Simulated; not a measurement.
# ErV2O8K3, r2SCAN: a self-consistent calculation at fixed positions

Program: an electronic-structure code (development build), plane waves with its own PAW datasets. The cell matches entry 4331327 of the Crystallography Open Database, at 1.035 times its volume per atom.

## Input

Lengths are in Å, energies in eV and positions fractional. Keys for the starting density, mixing and convergence are left out.

```yaml
crystal:
  lattice:
    - [5.94750706, 0.0, 0.0]
    - [-2.97375353, 5.15069608, 0.0]
    - [0.0, 0.0, 7.69105581]
  atoms:
    - { symbol: Er, position: [0.0, 0.0, 0.5], spin: 3.0 }
    - { symbol: V, position: [0.6667, 0.3333, 0.7479], spin: 2.0 }
    - { symbol: V, position: [0.3333, 0.6667, 0.2521], spin: 2.0 }
    - { symbol: O, position: [0.6667, 0.3333, 0.9581], spin: 0.0 }
    - { symbol: O, position: [0.3333, 0.6667, 0.0419], spin: 0.0 }
    - { symbol: O, position: [0.3506, 0.1753, 0.6723], spin: 0.0 }
    - { symbol: O, position: [0.8247, 0.1753, 0.6723], spin: 0.0 }
    - { symbol: O, position: [0.8247, 0.6494, 0.6723], spin: 0.0 }
    - { symbol: O, position: [0.1753, 0.3506, 0.3277], spin: 0.0 }
    - { symbol: O, position: [0.1753, 0.8247, 0.3277], spin: 0.0 }
    - { symbol: O, position: [0.6494, 0.8247, 0.3277], spin: 0.0 }
    - { symbol: K, position: [0.6667, 0.3333, 0.2941], spin: 0.0 }
    - { symbol: K, position: [0.3333, 0.6667, 0.7059], spin: 0.0 }
    - { symbol: K, position: [0.0, 0.0, 0.0], spin: 0.0 }
kpoints:
  mp_grid: { grid: [4, 4, 3], shift: [0.0, 0.0, 0.5] }
magnetization:
  spin_polarized: true
scf:
  occupations: { method: methfessel_paxton, width: 0.1466 }
  lower_state_search: "off"
hamiltonian:
  pseudopotentials: { kind: paw }
  xc: r2scan
basis:
  ecutwfc: 500
```

## Result

- Free energy: -27127.9649 eV per cell, -1937.7118 eV per atom (its zero depends on the PAW datasets)
- Energy extrapolated to zero smearing: -27127.9649 eV per cell
- Valence electrons: 123
- k-points at the start of the run: 17
- Spin: collinear
- Total spin moment of the cell: about 3.0 μB

Electrons near each atom are the smooth valence density's integral over a sphere (radii in Å: Er 1.40, V 1.40, O 0.95, K 1.40). The spheres may overlap, only waves up to 11 Å⁻¹ are summed, and the values aren't ionic charges. The spin moments are the program's own, from other spheres that don't overlap.

| Atom | Electrons | Spin moment, μB |
|---|---|---|
| Er 1 | 19.96 | 2.96 |
| V 2 | 15.03 | 0.00 |
| V 3 | 15.03 | 0.00 |
| O 4 | 5.77 | 0.00 |
| O 5 | 5.77 | 0.00 |
| O 6 | 5.76 | 0.00 |
| O 7 | 5.76 | 0.00 |
| O 8 | 5.76 | 0.00 |
| O 9 | 5.76 | 0.00 |
| O 10 | 5.76 | 0.00 |
| O 11 | 5.76 | 0.00 |
| K 12 | 7.84 | 0.00 |
| K 13 | 7.84 | 0.00 |
| K 14 | 7.79 | 0.00 |

Long-wave Fourier components of the smooth valence density, as its integral over the cell times exp(-iG·r), in electrons:

| h k l | d, Å | Re | Im |
|---|---|---|---|
| 0 0 1 | 7.691 | -22.0 | 0.00 |
| 1 0 0 | 5.151 | 5.61 | 0.00 |
| 0 1 0 | 5.151 | 5.61 | 0.00 |
| 1 -1 0 | 5.151 | 5.59 | 0.00 |
| 0 1 1 | 4.280 | 2.46 | 0.00 |
| 0 1 -1 | 4.280 | -33.6 | 0.00 |
| 1 0 1 | 4.280 | -33.6 | 0.00 |
| 1 0 -1 | 4.280 | 2.46 | 0.00 |
| 1 -1 1 | 4.280 | 2.45 | 0.00 |
| 1 -1 -1 | 4.280 | -33.6 | 0.00 |
| 0 0 2 | 3.845 | -15.1 | 0.00 |
| 0 1 2 | 3.081 | 27.7 | 0.00 |
| 0 1 -2 | 3.081 | 25.9 | 0.00 |
| 1 0 2 | 3.081 | 25.9 | 0.00 |

This state isn't known to be the ground state. An open f shell has many self-consistent states, and a run often ends in a higher one.
